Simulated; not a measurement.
# Ge7SnAg8Ba4, revPBE: a self-consistent calculation at fixed positions

Program: an electronic-structure code (development build), plane waves with its own PAW datasets. The cell is a crystal's, with a point defect. It was generated, and needn't be a real material.

## Input

Lengths are in Å, energies in eV and positions fractional. Keys for the starting density, mixing and convergence are left out.

```yaml
crystal:
  lattice:
    - [-2.294005, 7.110457, 5.614535]
    - [7.068473, -2.258199, 5.550526]
    - [2.366518, 2.330712, -5.532775]
  atoms:
    - { symbol: Ge, position: [0.171757, 0.2123, 0.599905] }
    - { symbol: Ge, position: [0.170991, 0.678094, 0.104225] }
    - { symbol: Ge, position: [0.679103, 0.199921, 0.108958] }
    - { symbol: Ge, position: [0.685381, 0.665852, 0.571372] }
    - { symbol: Ge, position: [0.313887, 0.308467, 0.385765] }
    - { symbol: Ge, position: [0.320279, 0.806597, 0.892113] }
    - { symbol: Sn, position: [0.810616, 0.317076, 0.877045] }
    - { symbol: Ge, position: [0.799002, 0.793347, 0.366205] }
    - { symbol: Ag, position: [0.370198, 0.124217, 0.985198] }
    - { symbol: Ag, position: [0.38108, 0.637162, 0.51325] }
    - { symbol: Ag, position: [0.869784, 0.119533, 0.521807] }
    - { symbol: Ag, position: [0.896477, 0.618423, 0.994885] }
    - { symbol: Ag, position: [0.133609, 0.373886, 0.986945] }
    - { symbol: Ag, position: [0.125195, 0.887064, 0.493822] }
    - { symbol: Ag, position: [0.65063, 0.388654, 0.526004] }
    - { symbol: Ag, position: [0.648812, 0.882268, 0.024496] }
    - { symbol: Ba, position: [0.978235, 0.995396, 0.0191] }
    - { symbol: Ba, position: [0.001641, 0.504536, 0.476282] }
    - { symbol: Ba, position: [0.524956, 0.985833, 0.529078] }
    - { symbol: Ba, position: [0.50241, 0.48881, 0.946929] }
kpoints:
  mp_grid: { grid: [2, 2, 3], shift: [0.5, 0.5, 0.0] }
magnetization:
  spin_polarized: false
scf:
  occupations: { method: fermi_dirac }
  lower_state_search: "off"
hamiltonian:
  pseudopotentials: { kind: paw }
  xc: revpbe
basis:
  ecutwfc: 420
```

## Result

- Free energy: -120724.2723 eV per cell, -6036.2136 eV per atom (its zero depends on the PAW datasets)
- Energy extrapolated to zero smearing: -120724.1323 eV per cell
- Valence electrons: 304
- k-points at the start of the run: 6
- Spin: not polarised

Electrons near each atom are the smooth valence density's integral over a sphere (radii in Å: Ge 1.40, Sn 1.40, Ag 1.40, Ba 1.40). The spheres may overlap, only waves up to 11 Å⁻¹ are summed, and the values aren't ionic charges.

| Atom | Electrons |
|---|---|
| Ge 1 | 12.88 |
| Ge 2 | 12.88 |
| Ge 3 | 12.84 |
| Ge 4 | 12.91 |
| Ge 5 | 12.80 |
| Ge 6 | 12.72 |
| Sn 7 | 12.48 |
| Ge 8 | 12.89 |
| Ag 9 | 17.97 |
| Ag 10 | 18.02 |
| Ag 11 | 18.05 |
| Ag 12 | 18.14 |
| Ag 13 | 18.08 |
| Ag 14 | 17.95 |
| Ag 15 | 18.16 |
| Ag 16 | 18.03 |
| Ba 17 | 7.38 |
| Ba 18 | 7.38 |
| Ba 19 | 7.38 |
| Ba 20 | 7.39 |

Long-wave Fourier components of the smooth valence density, as its integral over the cell times exp(-iG·r), in electrons:

| h k l | d, Å | Re | Im |
|---|---|---|---|
| 1 0 0 | 8.743 | 4.23 | 5.47 |
| 0 1 0 | 8.695 | -5.64 | -0.12 |
| 1 -1 0 | 6.622 | -0.06 | 1.28 |
| 1 0 -1 | 5.817 | -0.59 | -0.94 |
| 1 1 0 | 5.791 | -3.21 | -0.35 |
| 0 1 -1 | 5.780 | -7.37 | 3.23 |
| 0 0 1 | 5.716 | -1.43 | 4.25 |
| 1 1 -1 | 5.557 | -95.4 | 6.20 |
| 2 0 0 | 4.371 | -45.6 | -5.03 |
| 0 2 0 | 4.348 | -37.5 | -0.43 |
| 1 -1 -1 | 4.337 | -45.4 | 1.55 |
| 1 -1 1 | 4.317 | -48.9 | -7.24 |
| 2 0 -1 | 4.277 | 10.9 | 0.24 |
| 0 2 -1 | 4.237 | -0.52 | -2.78 |

This state isn't known to be the ground state.
